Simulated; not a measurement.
# Mo4S8Ga, PBE: a self-consistent calculation at fixed positions

Program: an electronic-structure code (development build), plane waves with its own PAW datasets. The cell is strained, with displaced atoms. It was generated, and needn't be a real material.

## Input

Lengths are in Å, energies in eV and positions fractional. Keys for the starting density, mixing and convergence are left out.

```yaml
crystal:
  lattice:
    - [-0.019148, 4.989467, 4.970762]
    - [4.983858, -0.017774, 4.969388]
    - [4.975738, 4.979973, -0.009654]
  atoms:
    - { symbol: Mo, position: [0.400111, 0.396737, 0.400124] }
    - { symbol: Mo, position: [0.802236, 0.400698, 0.389638] }
    - { symbol: Mo, position: [0.400851, 0.402666, 0.802431] }
    - { symbol: Mo, position: [0.39169, 0.812102, 0.396019] }
    - { symbol: S, position: [0.635586, 0.631338, 0.634718] }
    - { symbol: S, position: [0.095046, 0.6386, 0.630286] }
    - { symbol: S, position: [0.636789, 0.63699, 0.091727] }
    - { symbol: S, position: [0.628126, 0.094057, 0.63696] }
    - { symbol: S, position: [0.138238, 0.135001, 0.138171] }
    - { symbol: S, position: [0.582947, 0.138223, 0.139939] }
    - { symbol: S, position: [0.125264, 0.135432, 0.597175] }
    - { symbol: S, position: [0.131747, 0.585408, 0.143921] }
    - { symbol: Ga, position: [0.99553, 0.010108, 0.001948] }
kpoints:
  mp_grid: { grid: [3, 3, 3], shift: [0.5, 0.0, 0.0] }
magnetization:
  spin_polarized: false
scf:
  occupations: { method: fermi_dirac }
  lower_state_search: "off"
hamiltonian:
  pseudopotentials: { kind: paw }
  xc: pbe
basis:
  ecutwfc: 420
```

## Result

- Free energy: -30833.5181 eV per cell, -2371.8091 eV per atom (its zero depends on the PAW datasets)
- Energy extrapolated to zero smearing: -30833.3995 eV per cell
- Valence electrons: 117
- k-points at the start of the run: 14
- Spin: not polarised

Electrons near each atom are the smooth valence density's integral over a sphere (radii in Å: Mo 1.40, S 1.32, Ga 1.40). The spheres may overlap, only waves up to 11 Å⁻¹ are summed, and the values aren't ionic charges.

| Atom | Electrons |
|---|---|
| Mo 1 | 12.72 |
| Mo 2 | 12.73 |
| Mo 3 | 12.72 |
| Mo 4 | 12.71 |
| S 5 | 5.46 |
| S 6 | 5.45 |
| S 7 | 5.46 |
| S 8 | 5.44 |
| S 9 | 5.37 |
| S 10 | 5.36 |
| S 11 | 5.34 |
| S 12 | 5.33 |
| Ga 13 | 12.09 |

Long-wave Fourier components of the smooth valence density, as the integral over the cell of the density times exp(-iG·r), in electrons:

| h k l | d, Å | Re | Im |
|---|---|---|---|
| 1 0 0 | 5.769 | -12.9 | -9.77 |
| 0 1 0 | 5.767 | -12.7 | -10.7 |
| 0 0 1 | 5.754 | -12.9 | -10.7 |
| 1 1 1 | 5.739 | -13.5 | 9.23 |
| 1 0 1 | 4.994 | 19.0 | 0.47 |
| 0 1 1 | 4.989 | 18.4 | -0.78 |
| 1 1 0 | 4.975 | 19.3 | -0.65 |
| 1 -1 0 | 3.539 | 13.0 | -0.41 |
| 0 1 -1 | 3.527 | 13.2 | -0.52 |
| 1 0 -1 | 3.527 | 13.1 | 1.17 |
| 2 1 1 | 3.521 | 13.7 | 0.06 |
| 1 1 2 | 3.520 | 13.2 | 0.94 |
| 1 2 1 | 3.519 | 13.0 | -1.28 |
| 1 -1 1 | 3.015 | 14.8 | 12.3 |

This state isn't known to be the ground state.
